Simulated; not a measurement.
# Ti4C2, r2SCAN: a self-consistent calculation at fixed positions

Program: an electronic-structure code (development build), plane waves with its own PAW datasets. The cell is a known structure type with other elements put in, at an estimated volume. It was generated, and needn't be a real material.

## Input

Lengths are in Å, energies in eV and positions fractional. Keys for the starting density, mixing and convergence are left out.

```yaml
crystal:
  lattice:
    - [5.06602, 0.0, 0.0]
    - [0.0, 4.582162, 0.0]
    - [0.0, 0.0, 3.041543]
  atoms:
    - { symbol: Ti, position: [0.65875, 0.25295, 0.0] }
    - { symbol: Ti, position: [0.34125, 0.74705, 0.0] }
    - { symbol: Ti, position: [0.15875, 0.24705, 0.5] }
    - { symbol: Ti, position: [0.84125, 0.75295, 0.5] }
    - { symbol: C, position: [0.0, 0.0, 0.0] }
    - { symbol: C, position: [0.5, 0.5, 0.5] }
kpoints:
  mp_grid: { grid: [4, 4, 6], shift: [0.5, 0.5, 0.5] }
magnetization:
  spin_polarized: false
scf:
  occupations: { method: fermi_dirac }
  lower_state_search: "off"
hamiltonian:
  pseudopotentials: { kind: paw }
  xc: r2scan
basis:
  ecutwfc: 500
```

## Result

- Free energy: -10524.4607 eV per cell, -1754.0768 eV per atom (its zero depends on the PAW datasets)
- Energy extrapolated to zero smearing: -10524.3831 eV per cell
- Valence electrons: 56
- k-points at the start of the run: 12
- Spin: not polarised

Electrons near each atom are the smooth valence density's integral over a sphere (radii in Å: Ti 1.40, C 1.06). The spheres may overlap, only waves up to 11 Å⁻¹ are summed, and the values aren't ionic charges.

| Atom | Electrons |
|---|---|
| Ti 1 | 11.51 |
| Ti 2 | 11.51 |
| Ti 3 | 11.51 |
| Ti 4 | 11.51 |
| C 5 | 4.18 |
| C 6 | 4.18 |

Long-wave Fourier components of the smooth valence density, as its integral over the cell times exp(-iG·r), in electrons:

| h k l | d, Å | Re | Im |
|---|---|---|---|
| 1 1 0 | 3.398 | 5.81 | 0.00 |
| 1 -1 0 | 3.398 | 5.81 | 0.00 |
| 1 0 1 | 2.608 | -9.85 | 0.00 |
| 1 0 -1 | 2.608 | -9.85 | 0.00 |
| 0 1 1 | 2.534 | 3.51 | 0.00 |
| 0 1 -1 | 2.534 | 3.51 | 0.00 |
| 2 0 0 | 2.533 | -6.21 | 0.00 |
| 0 2 0 | 2.291 | -19.1 | 0.00 |
| 1 1 1 | 2.266 | 18.7 | 0.00 |
| 1 1 -1 | 2.266 | 18.7 | 0.00 |
| 1 -1 1 | 2.266 | -18.7 | 0.00 |
| 1 -1 -1 | 2.266 | -18.7 | 0.00 |
| 2 1 0 | 2.217 | -19.8 | 0.00 |
| 2 -1 0 | 2.217 | 19.8 | 0.00 |

This state isn't known to be the ground state.
